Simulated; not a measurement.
# P4Ni4Y2, r2SCAN: a self-consistent calculation at fixed positions

Program: an electronic-structure code (development build), plane waves with its own PAW datasets. The cell is strained, with displaced atoms. It was generated, and needn't be a real material.

## Input

Lengths are in Å, energies in eV and positions fractional. Keys for the starting density, mixing and convergence are left out.

```yaml
crystal:
  lattice:
    - [-2.014653, 2.099785, 4.774069]
    - [4.025799, -0.018711, 0.006287]
    - [1.977231, 5.924805, -4.634659]
  atoms:
    - { symbol: P, position: [0.098042, 0.409187, 0.316234] }
    - { symbol: P, position: [0.550732, 0.371337, 0.801616] }
    - { symbol: P, position: [0.402985, 0.640702, 0.174576] }
    - { symbol: P, position: [0.942145, 0.651599, 0.689674] }
    - { symbol: Ni, position: [0.136444, 0.28218, 0.628494] }
    - { symbol: Ni, position: [0.628325, 0.252613, 0.132262] }
    - { symbol: Ni, position: [0.38829, 0.734251, 0.886856] }
    - { symbol: Ni, position: [0.862119, 0.746522, 0.37195] }
    - { symbol: "Y", position: [0.001605, 0.992829, 0.003199] }
    - { symbol: "Y", position: [0.491019, 0.992758, 0.500935] }
kpoints:
  mp_grid: { grid: [4, 5, 3], shift: [0.5, 0.5, 0.0] }
magnetization:
  spin_polarized: false
scf:
  occupations: { method: gaussian, width: 0.1117 }
  lower_state_search: "off"
hamiltonian:
  pseudopotentials: { kind: paw }
  xc: r2scan
basis:
  ecutwfc: 500
```

## Result

- Free energy: -34146.8796 eV per cell, -3414.6880 eV per atom (its zero depends on the PAW datasets)
- Energy extrapolated to zero smearing: -34146.8715 eV per cell
- Valence electrons: 114
- k-points at the start of the run: 30
- Spin: not polarised

Electrons near each atom are the smooth valence density's integral over a sphere (radii in Å: P 1.39, Ni 1.38, Y 1.40). The spheres may overlap, only waves up to 11 Å⁻¹ are summed, and the values aren't ionic charges.

| Atom | Electrons |
|---|---|
| P 1 | 4.97 |
| P 2 | 4.87 |
| P 3 | 5.11 |
| P 4 | 4.77 |
| Ni 5 | 18.00 |
| Ni 6 | 17.76 |
| Ni 7 | 18.04 |
| Ni 8 | 17.75 |
| Y 9 | 8.86 |
| Y 10 | 8.85 |

Long-wave Fourier components of the smooth valence density, as the integral over the cell of the density times exp(-iG·r), in electrons:

| h k l | d, Å | Re | Im |
|---|---|---|---|
| 0 0 1 | 7.295 | 0.80 | -1.27 |
| 1 0 0 | 5.051 | -2.55 | -0.89 |
| 1 0 -1 | 4.740 | -47.3 | 0.08 |
| 1 0 1 | 3.741 | 6.76 | 0.01 |
| 0 1 0 | 3.710 | 0.84 | 1.68 |
| 1 -1 -1 | 3.701 | 8.96 | -0.82 |
| 0 0 2 | 3.648 | 5.42 | -0.82 |
| 1 -1 0 | 3.556 | 0.87 | 3.37 |
| 0 1 1 | 3.534 | 2.02 | -1.39 |
| 1 0 -2 | 3.383 | 0.79 | -1.10 |
| 0 1 -1 | 3.119 | 0.24 | 3.31 |
| 1 -1 -2 | 3.093 | -0.12 | -1.47 |
| 1 -1 1 | 2.855 | -36.9 | 2.23 |
| 0 1 2 | 2.828 | -36.9 | 4.40 |

This state isn't known to be the ground state. Spin polarisation was switched off, and a magnetic state may lie much lower.
